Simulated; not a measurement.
# Se8C2P2, PBE: a self-consistent calculation at fixed positions

Program: an electronic-structure code (development build), plane waves with its own PAW datasets. The cell is a crystal's, with a point defect. It was generated, and needn't be a real material.

## Input

Lengths are in Å, energies in eV and positions fractional. Keys for the starting density, mixing and convergence are left out.

```yaml
crystal:
  lattice:
    - [6.041108, 0.025042, -0.09458]
    - [1.355657, 7.358158, 0.043549]
    - [0.227856, 1.813657, 8.264467]
  atoms:
    - { symbol: Se, position: [0.42076, 0.257135, 0.371078] }
    - { symbol: Se, position: [0.57416, 0.74682, 0.63855] }
    - { symbol: Se, position: [0.043652, 0.026328, 0.70647] }
    - { symbol: Se, position: [0.949294, 0.970885, 0.290664] }
    - { symbol: Se, position: [0.155524, 0.524268, 0.682259] }
    - { symbol: Se, position: [0.849697, 0.473762, 0.335746] }
    - { symbol: C, position: [0.991454, 0.006867, 0.999235] }
    - { symbol: P, position: [0.48842, 0.504105, 0.500686] }
    - { symbol: Se, position: [0.728518, 0.293616, 0.9797] }
    - { symbol: Se, position: [0.286561, 0.704989, 0.018787] }
    - { symbol: C, position: [0.733573, 0.248868, 0.247074] }
    - { symbol: P, position: [0.272804, 0.74109, 0.752664] }
kpoints:
  mp_grid: { grid: [3, 3, 2], shift: [0.5, 0.5, 0.5] }
magnetization:
  spin_polarized: false
scf:
  occupations: { method: fermi_dirac }
  lower_state_search: "off"
hamiltonian:
  pseudopotentials: { kind: paw }
  xc: pbe
basis:
  ecutwfc: 420
```

## Result

- Free energy: -45754.9838 eV per cell, -3812.9153 eV per atom (its zero depends on the PAW datasets)
- Energy extrapolated to zero smearing: -45754.8117 eV per cell
- Valence electrons: 146
- k-points at the start of the run: 9
- Spin: not polarised

Electrons near each atom are the smooth valence density's integral over a sphere (radii in Å: Se 1.40, C 1.06, P 1.39). The spheres may overlap, only waves up to 11 Å⁻¹ are summed, and the values aren't ionic charges.

| Atom | Electrons |
|---|---|
| Se 1 | 14.82 |
| Se 2 | 15.18 |
| Se 3 | 14.86 |
| Se 4 | 14.72 |
| Se 5 | 15.14 |
| Se 6 | 14.76 |
| C 7 | 3.04 |
| P 8 | 4.25 |
| Se 9 | 14.71 |
| Se 10 | 14.91 |
| C 11 | 3.39 |
| P 12 | 5.45 |

Long-wave Fourier components of the smooth valence density, as its integral over the cell times exp(-iG·r), in electrons:

| h k l | d, Å | Re | Im |
|---|---|---|---|
| 0 0 1 | 8.251 | -12.4 | 2.12 |
| 0 1 0 | 7.168 | -9.79 | 0.55 |
| 0 1 1 | 6.129 | -18.7 | -0.09 |
| 1 0 0 | 5.935 | 11.9 | -0.26 |
| 1 1 0 | 5.060 | 40.6 | -0.13 |
| 0 1 -1 | 4.898 | 27.6 | 1.39 |
| 1 0 -1 | 4.887 | -17.5 | 0.50 |
| 1 0 1 | 4.752 | 24.3 | -0.41 |
| 1 1 1 | 4.592 | 42.1 | -0.41 |
| 1 -1 0 | 4.202 | -2.58 | 3.24 |
| 0 0 2 | 4.125 | -14.4 | 1.56 |
| 1 1 -1 | 4.080 | 23.0 | -0.69 |
| 1 -1 -1 | 3.997 | -0.20 | 2.39 |
| 0 1 2 | 3.979 | 18.1 | -4.17 |

This state isn't known to be the ground state.
